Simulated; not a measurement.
# H2Li2O6, PBE0: a self-consistent calculation at fixed positions

Program: an electronic-structure code (development build), plane waves with its own PAW datasets. The cell is a known structure type with other elements put in, at an estimated volume. It was generated, and needn't be a real material.

## Input

Lengths are in Å, energies in eV and positions fractional. Keys for the starting density, mixing and convergence are left out.

```yaml
crystal:
  lattice:
    - [2.141839, 3.709774, 0.0]
    - [-2.141839, 3.709774, 0.0]
    - [0.0, -2.473182, 4.220127]
  atoms:
    - { symbol: H, position: [0.3386, 0.3386, 0.0158] }
    - { symbol: H, position: [0.6614, 0.6614, 0.9842] }
    - { symbol: Li, position: [0.139, 0.139, 0.417] }
    - { symbol: Li, position: [0.861, 0.861, 0.583] }
    - { symbol: O, position: [0.2987, 0.5477, 0.7821] }
    - { symbol: O, position: [0.9357, 0.2987, 0.7821] }
    - { symbol: O, position: [0.5477, 0.9357, 0.7821] }
    - { symbol: O, position: [0.7013, 0.4523, 0.2179] }
    - { symbol: O, position: [0.0643, 0.7013, 0.2179] }
    - { symbol: O, position: [0.4523, 0.0643, 0.2179] }
kpoints:
  mp_grid: { grid: [3, 3, 3], shift: [0, 0, 0] }
magnetization:
  spin_polarized: false
scf:
  occupations: { method: methfessel_paxton, width: 0.2271 }
hamiltonian:
  pseudopotentials: { kind: paw }
  xc: pbe0
basis:
  ecutwfc: 420
```

## Result

The hybrid ran on the mesh above. Its free energy and density were then corrected to a 5×5×4 mesh, by adding the change that a PBE run showed between the two meshes.

- Free energy: -3817.0386 eV per cell, -381.7039 eV per atom (its zero depends on the PAW datasets)
- Valence electrons: 44
- k-points at the start of the run: 6
- Spin: not polarised

Electrons near each atom are the smooth valence density's integral over a sphere (radii in Å: H 0.66, Li 1.40, O 0.95). The spheres may overlap, only waves up to 11 Å⁻¹ are summed, and the values aren't ionic charges.

| Atom | Electrons |
|---|---|
| H 1 | 0.45 |
| H 2 | 0.45 |
| Li 3 | 4.80 |
| Li 4 | 4.80 |
| O 5 | 5.34 |
| O 6 | 5.34 |
| O 7 | 5.34 |
| O 8 | 5.34 |
| O 9 | 5.34 |
| O 10 | 5.34 |

Long-wave Fourier components of the smooth valence density, as its integral over the cell times exp(-iG·r), in electrons:

| h k l | d, Å | Re | Im |
|---|---|---|---|
| 0 0 1 | 4.220 | 3.44 | 0.00 |
| 1 0 0 | 3.560 | -1.05 | 0.00 |
| 0 1 0 | 3.560 | -1.05 | 0.00 |
| 1 1 -1 | 3.560 | -1.05 | 0.00 |
| 1 0 -1 | 3.201 | -3.99 | 0.00 |
| 0 1 -1 | 3.201 | -3.99 | 0.00 |
| 1 1 0 | 3.201 | -3.99 | 0.00 |
| 1 0 1 | 2.408 | -2.16 | 0.00 |
| 0 1 1 | 2.408 | -2.16 | 0.00 |
| 1 1 -2 | 2.408 | -2.16 | 0.00 |
| 1 -1 0 | 2.142 | -5.37 | 0.00 |
| 2 1 -1 | 2.142 | -5.37 | 0.00 |
| 1 2 -1 | 2.142 | -5.37 | 0.00 |
| 0 0 2 | 2.110 | -14.8 | 0.00 |

This state isn't known to be the ground state.
